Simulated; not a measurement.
# YHS2, r2SCAN: a self-consistent calculation at fixed positions

Program: an electronic-structure code (development build), plane waves with its own PAW datasets. The cell is a known structure type with other elements put in, at an estimated volume. It was generated, and needn't be a real material.

## Input

Lengths are in Å, energies in eV and positions fractional. Keys for the starting density, mixing and convergence are left out.

```yaml
crystal:
  lattice:
    - [3.495452, 0.0, 0.0]
    - [-1.747726, 3.027156, 0.0]
    - [-1.747726, 1.009052, 6.57614]
  atoms:
    - { symbol: "Y", position: [0.5, 0.5, 0.5] }
    - { symbol: H, position: [0.0, 0.0, 0.0] }
    - { symbol: S, position: [0.2309, 0.7691, 0.6927] }
    - { symbol: S, position: [0.7691, 0.2309, 0.3073] }
kpoints:
  mp_grid: { grid: [6, 6, 3], shift: [0.0, 0.0, 0.0] }
magnetization:
  spin_polarized: false
scf:
  occupations: { method: fermi_dirac }
  lower_state_search: "off"
hamiltonian:
  pseudopotentials: { kind: paw }
  xc: r2scan
basis:
  ecutwfc: 500
```

## Result

- Free energy: -5686.3786 eV per cell, -1421.5946 eV per atom (its zero depends on the PAW datasets)
- Energy extrapolated to zero smearing: -5686.3403 eV per cell
- Valence electrons: 24
- k-points at the start of the run: 34
- Spin: not polarised

Electrons near each atom are the smooth valence density's integral over a sphere (radii in Å: Y 1.40, H 0.66, S 1.32). The spheres may overlap, only waves up to 11 Å⁻¹ are summed, and the values aren't ionic charges.

| Atom | Electrons |
|---|---|
| Y 1 | 9.75 |
| H 2 | 0.37 |
| S 3 | 5.62 |
| S 4 | 5.62 |

Long-wave Fourier components of the smooth valence density, as its integral over the cell times exp(-iG·r), in electrons:

| h k l | d, Å | Re | Im |
|---|---|---|---|
| 0 0 1 | 6.576 | -11.9 | 0.00 |
| 0 0 2 | 3.288 | 1.96 | 0.00 |
| 0 1 0 | 2.992 | -4.12 | 0.00 |
| 1 0 0 | 2.992 | -4.12 | 0.00 |
| 1 -1 -1 | 2.992 | -4.12 | 0.00 |
| 0 1 1 | 2.894 | 0.75 | 0.00 |
| 1 0 -1 | 2.894 | 0.75 | 0.00 |
| 1 -1 0 | 2.894 | 0.75 | 0.00 |
| 0 1 -1 | 2.580 | 8.26 | 0.00 |
| 1 0 1 | 2.580 | 8.26 | 0.00 |
| 1 -1 -2 | 2.580 | 8.26 | 0.00 |
| 0 1 2 | 2.402 | -1.64 | 0.00 |
| 1 0 -2 | 2.402 | -1.64 | 0.00 |
| 1 -1 1 | 2.402 | -1.64 | 0.00 |

This state isn't known to be the ground state.
